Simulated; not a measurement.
# Al6N2, a composed functional: a self-consistent calculation at fixed positions

Program: an electronic-structure code (development build), plane waves with its own PAW datasets. The cell is a known structure type with other elements put in, at an estimated volume. It was generated, and needn't be a real material.

## Input

Lengths are in Å, energies in eV and positions fractional. Keys for the starting density, mixing and convergence are left out.

```yaml
crystal:
  lattice:
    - [4.679408, 0.0, 0.0]
    - [0.0, 4.679408, 0.0]
    - [0.0, 0.0, 4.679408]
  atoms:
    - { symbol: Al, position: [0.25, 0.0, 0.5] }
    - { symbol: Al, position: [0.5, 0.75, 0.0] }
    - { symbol: Al, position: [0.75, 0.0, 0.5] }
    - { symbol: Al, position: [0.5, 0.25, 0.0] }
    - { symbol: Al, position: [0.0, 0.5, 0.75] }
    - { symbol: Al, position: [0.0, 0.5, 0.25] }
    - { symbol: "N", position: [0.0, 0.0, 0.0] }
    - { symbol: "N", position: [0.5, 0.5, 0.5] }
kpoints:
  mp_grid: { grid: [4, 4, 4], shift: [0.0, 0.0, 0.0] }
magnetization:
  spin_polarized: false
scf:
  occupations: { method: fermi_dirac }
  lower_state_search: "off"
hamiltonian:
  pseudopotentials: { kind: paw }
  xc: { exchange: { rpbe: 0.85, b88: 0.15 }, correlation: pbe }
basis:
  ecutwfc: 420
```

## Result

- Free energy: -4006.3260 eV per cell, -500.7907 eV per atom (its zero depends on the PAW datasets)
- Energy extrapolated to zero smearing: -4006.2593 eV per cell
- Valence electrons: 28
- k-points at the start of the run: 10
- Spin: not polarised

Electrons near each atom are the smooth valence density's integral over a sphere (radii in Å: Al 1.40, N 1.02). The spheres may overlap, only waves up to 11 Å⁻¹ are summed, and the values aren't ionic charges.

| Atom | Electrons |
|---|---|
| Al 1 | 2.34 |
| Al 2 | 2.34 |
| Al 3 | 2.34 |
| Al 4 | 2.34 |
| Al 5 | 2.34 |
| Al 6 | 2.34 |
| N 7 | 4.53 |
| N 8 | 4.53 |

Long-wave Fourier components of the smooth valence density, as its integral over the cell times exp(-iG·r), in electrons:

| h k l | d, Å | Re | Im |
|---|---|---|---|
| 0 1 1 | 3.309 | 5.72 | 0.00 |
| 0 1 -1 | 3.309 | 5.72 | 0.00 |
| 1 0 1 | 3.309 | 5.72 | 0.00 |
| 1 0 -1 | 3.309 | 5.72 | 0.00 |
| 1 1 0 | 3.309 | 5.72 | 0.00 |
| 1 -1 0 | 3.309 | 5.72 | 0.00 |
| 0 0 2 | 2.340 | 5.65 | 0.00 |
| 0 2 0 | 2.340 | 5.65 | 0.00 |
| 2 0 0 | 2.340 | 5.65 | 0.00 |
| 0 1 2 | 2.093 | -0.64 | 0.00 |
| 0 1 -2 | 2.093 | -0.64 | 0.00 |
| 0 2 1 | 2.093 | 0.64 | 0.00 |
| 0 2 -1 | 2.093 | 0.64 | 0.00 |
| 1 0 2 | 2.093 | 0.64 | 0.00 |

This state isn't known to be the ground state.
